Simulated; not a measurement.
# GeAuSc, a composed functional: a self-consistent calculation at fixed positions

Program: an electronic-structure code (development build), plane waves with its own PAW datasets. The cell is a known structure type with other elements put in, at an estimated volume. It was generated, and needn't be a real material.

## Input

Lengths are in Å, energies in eV and positions fractional. Keys for the starting density, mixing and convergence are left out.

```yaml
crystal:
  lattice:
    - [0.0, 3.115344, 3.115344]
    - [3.115344, 0.0, 3.115344]
    - [3.115344, 3.115344, 0.0]
  atoms:
    - { symbol: Ge, position: [0.0, 0.0, 0.0] }
    - { symbol: Au, position: [0.75, 0.75, 0.75] }
    - { symbol: Sc, position: [0.5, 0.5, 0.5] }
kpoints:
  mp_grid: { grid: [3, 3, 3], shift: [0, 0, 0] }
magnetization:
  spin_polarized: false
scf:
  occupations: { method: cold, width: 0.0112 }
hamiltonian:
  pseudopotentials: { kind: paw }
  xc: { preset: r2scan0, exx: 0.158 }
basis:
  ecutwfc: 500
```

## Result

The hybrid ran on the mesh above. Its free energy and density were then corrected to a 5×5×5 mesh, by adding the change that an r2SCAN run showed between the two meshes.

- Free energy: -19606.4060 eV per cell, -6535.4687 eV per atom (its zero depends on the PAW datasets)
- Valence electrons: 44
- k-points at the start of the run: 4
- Spin: not polarised

Electrons near each atom are the smooth valence density's integral over a sphere (radii in Å: Ge 1.40, Au 1.40, Sc 1.40). The spheres may overlap, only waves up to 11 Å⁻¹ are summed, and the values aren't ionic charges.

| Atom | Electrons |
|---|---|
| Ge 1 | 12.97 |
| Au 2 | 18.11 |
| Sc 3 | 9.55 |

Long-wave Fourier components of the smooth valence density, as the integral over the cell of the density times exp(-iG·r), in electrons:

| h k l | d, Å | Re | Im |
|---|---|---|---|
| 0 1 0 | 3.597 | 3.47 | 13.5 |
| 1 0 0 | 3.597 | 3.47 | 13.5 |
| 1 1 1 | 3.597 | 3.47 | -13.5 |
| 0 0 1 | 3.597 | 3.47 | 13.5 |
| 0 1 1 | 3.115 | 4.23 | 0.00 |
| 1 0 1 | 3.115 | 4.23 | 0.00 |
| 1 1 0 | 3.115 | 4.23 | 0.00 |
| 1 2 1 | 2.203 | 20.5 | 0.00 |
| 2 1 1 | 2.203 | 20.5 | 0.00 |
| 0 1 -1 | 2.203 | 20.5 | 0.00 |
| 1 0 -1 | 2.203 | 20.5 | 0.00 |
| 1 1 2 | 2.203 | 20.5 | 0.00 |
| 1 -1 0 | 2.203 | 20.5 | 0.00 |
| 0 2 1 | 1.879 | 3.19 | -6.15 |

This state isn't known to be the ground state.
